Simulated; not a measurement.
# La2Si4, PBE: a self-consistent calculation at fixed positions

Program: an electronic-structure code (development build), plane waves with its own PAW datasets. The cell is a known structure type with other elements put in, at an estimated volume. It was generated, and needn't be a real material.

## Input

Lengths are in Å, energies in eV and positions fractional. Keys for the starting density, mixing and convergence are left out.

```yaml
crystal:
  lattice:
    - [0.0, 4.482858, 0.0]
    - [4.482858, 0.0, 0.0]
    - [2.241429, 2.241429, -6.943952]
  atoms:
    - { symbol: La, position: [0.0, 0.0, 0.0] }
    - { symbol: La, position: [0.75, 0.25, 0.5] }
    - { symbol: Si, position: [0.415, 0.415, 0.17] }
    - { symbol: Si, position: [0.165, 0.665, 0.67] }
    - { symbol: Si, position: [0.335, 0.835, 0.33] }
    - { symbol: Si, position: [0.585, 0.585, 0.83] }
kpoints:
  mp_grid: { grid: [4, 4, 3], shift: [0.0, 0.0, 0.0] }
magnetization:
  spin_polarized: false
scf:
  occupations: { method: fermi_dirac }
  lower_state_search: "off"
hamiltonian:
  pseudopotentials: { kind: paw }
  xc: pbe
basis:
  ecutwfc: 420
```

## Result

- Free energy: -15047.2695 eV per cell, -2507.8783 eV per atom (its zero depends on the PAW datasets)
- Energy extrapolated to zero smearing: -15047.2050 eV per cell
- Valence electrons: 38
- k-points at the start of the run: 17
- Spin: not polarised

Electrons near each atom are the smooth valence density's integral over a sphere (radii in Å: La 1.40, Si 1.40). The spheres may overlap, only waves up to 11 Å⁻¹ are summed, and the values aren't ionic charges.

| Atom | Electrons |
|---|---|
| La 1 | 8.20 |
| La 2 | 8.20 |
| Si 3 | 3.38 |
| Si 4 | 3.38 |
| Si 5 | 3.38 |
| Si 6 | 3.38 |

Long-wave Fourier components of the smooth valence density, as its integral over the cell times exp(-iG·r), in electrons:

| h k l | d, Å | Re | Im |
|---|---|---|---|
| 0 1 0 | 4.266 | 2.67 | -2.67 |
| 0 1 1 | 4.266 | 2.67 | 2.67 |
| 1 0 0 | 4.266 | 2.67 | 2.67 |
| 1 0 1 | 4.266 | 2.67 | -2.67 |
| 0 0 2 | 3.472 | 6.60 | 0.00 |
| 0 1 2 | 3.220 | 4.48 | -4.48 |
| 0 1 -1 | 3.220 | 4.48 | 4.48 |
| 1 0 2 | 3.220 | 4.48 | 4.48 |
| 1 0 -1 | 3.220 | 4.48 | -4.48 |
| 1 1 0 | 2.884 | 9.17 | 0.00 |
| 1 1 2 | 2.884 | 9.17 | 0.00 |
| 1 -1 1 | 2.884 | 9.17 | 0.00 |
| 1 -1 -1 | 2.884 | 9.17 | 0.00 |
| 0 1 3 | 2.361 | 3.06 | 3.06 |

This state isn't known to be the ground state.
